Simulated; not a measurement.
# Pd3Pr, PBE +U: a self-consistent calculation at fixed positions

Program: an electronic-structure code (development build), plane waves with its own PAW datasets. The cell matches entry 1540759 of the Crystallography Open Database, at 1.044 times its volume per atom.

## Input

Lengths are in Å, energies in eV and positions fractional. Keys for the starting density, mixing and convergence are left out.

```yaml
crystal:
  lattice:
    - [4.20596127, 0.0, 0.0]
    - [0.0, 4.20596127, 0.0]
    - [0.0, 0.0, 4.20596127]
  atoms:
    - { symbol: Pd, position: [0.0, 0.5, 0.5], spin: 1.0 }
    - { symbol: Pd, position: [0.5, 0.0, 0.5], spin: 1.0 }
    - { symbol: Pd, position: [0.5, 0.5, 0.0], spin: 1.0 }
    - { symbol: Pr, position: [0.0, 0.0, 0.0], spin: 2.0 }
kpoints:
  mp_grid: { grid: [4, 4, 4], shift: [0.5, 0.5, 0.5] }
magnetization:
  spin_polarized: true
scf:
  occupations: { method: fermi_dirac, width: 0.0211 }
hamiltonian:
  pseudopotentials: { kind: paw }
  xc: pbe
  hubbard:
    projectors: all-electron-ortho-atomic
    sites: [{ species: Pr, l: f, u_eff: 6.47 }]
basis:
  ecutwfc: 420
```

## Result

- Free energy: -27855.3170 eV per cell, -6963.8293 eV per atom (its zero depends on the PAW datasets)
- Energy extrapolated to zero smearing: -27855.3139 eV per cell
- Valence electrons: 67
- k-points at the start of the run: 32 (the crystal's symmetry wasn't imposed)
- Spin: collinear
- Total spin moment of the cell: about 2.5 μB

Electrons near each atom are the smooth valence density's integral over a sphere (radii in Å: Pd 1.40, Pr 1.40). The spheres may overlap, only waves up to 11 Å⁻¹ are summed, and the values aren't ionic charges. The spin moments are the program's own, from other spheres that don't overlap.

| Atom | Electrons | Spin moment, μB |
|---|---|---|
| Pd 1 | 17.28 | 0.05 |
| Pd 2 | 17.28 | 0.05 |
| Pd 3 | 17.28 | 0.05 |
| Pr 4 | 10.53 | 2.05 |

Eigenvalues of the Hubbard occupation matrices (spin up; spin down):

- Pr 4 4f: 0.01 0.01 0.01 0.01 0.01 1.00 1.00; 0.01 0.01 0.01 0.01 0.01 0.01 0.01

Long-wave Fourier components of the smooth valence density, as its integral over the cell times exp(-iG·r), in electrons:

| h k l | d, Å | Re | Im |
|---|---|---|---|
| 0 0 1 | 4.206 | -6.21 | 0.00 |
| 0 1 0 | 4.206 | -6.21 | 0.00 |
| 1 0 0 | 4.206 | -6.21 | 0.00 |
| 0 1 1 | 2.974 | -6.06 | 0.00 |
| 0 1 -1 | 2.974 | -6.06 | 0.00 |
| 1 0 1 | 2.974 | -6.04 | 0.00 |
| 1 0 -1 | 2.974 | -6.06 | 0.00 |
| 1 1 0 | 2.974 | -6.06 | 0.00 |
| 1 -1 0 | 2.974 | -6.06 | 0.00 |
| 1 1 1 | 2.428 | 32.5 | 0.00 |
| 1 1 -1 | 2.428 | 32.5 | 0.00 |
| 1 -1 1 | 2.428 | 32.5 | 0.00 |
| 1 -1 -1 | 2.428 | 32.5 | 0.00 |
| 0 0 2 | 2.103 | 26.6 | 0.00 |

This state isn't known to be the ground state. An open f shell has many self-consistent states, and a run often ends in a higher one.
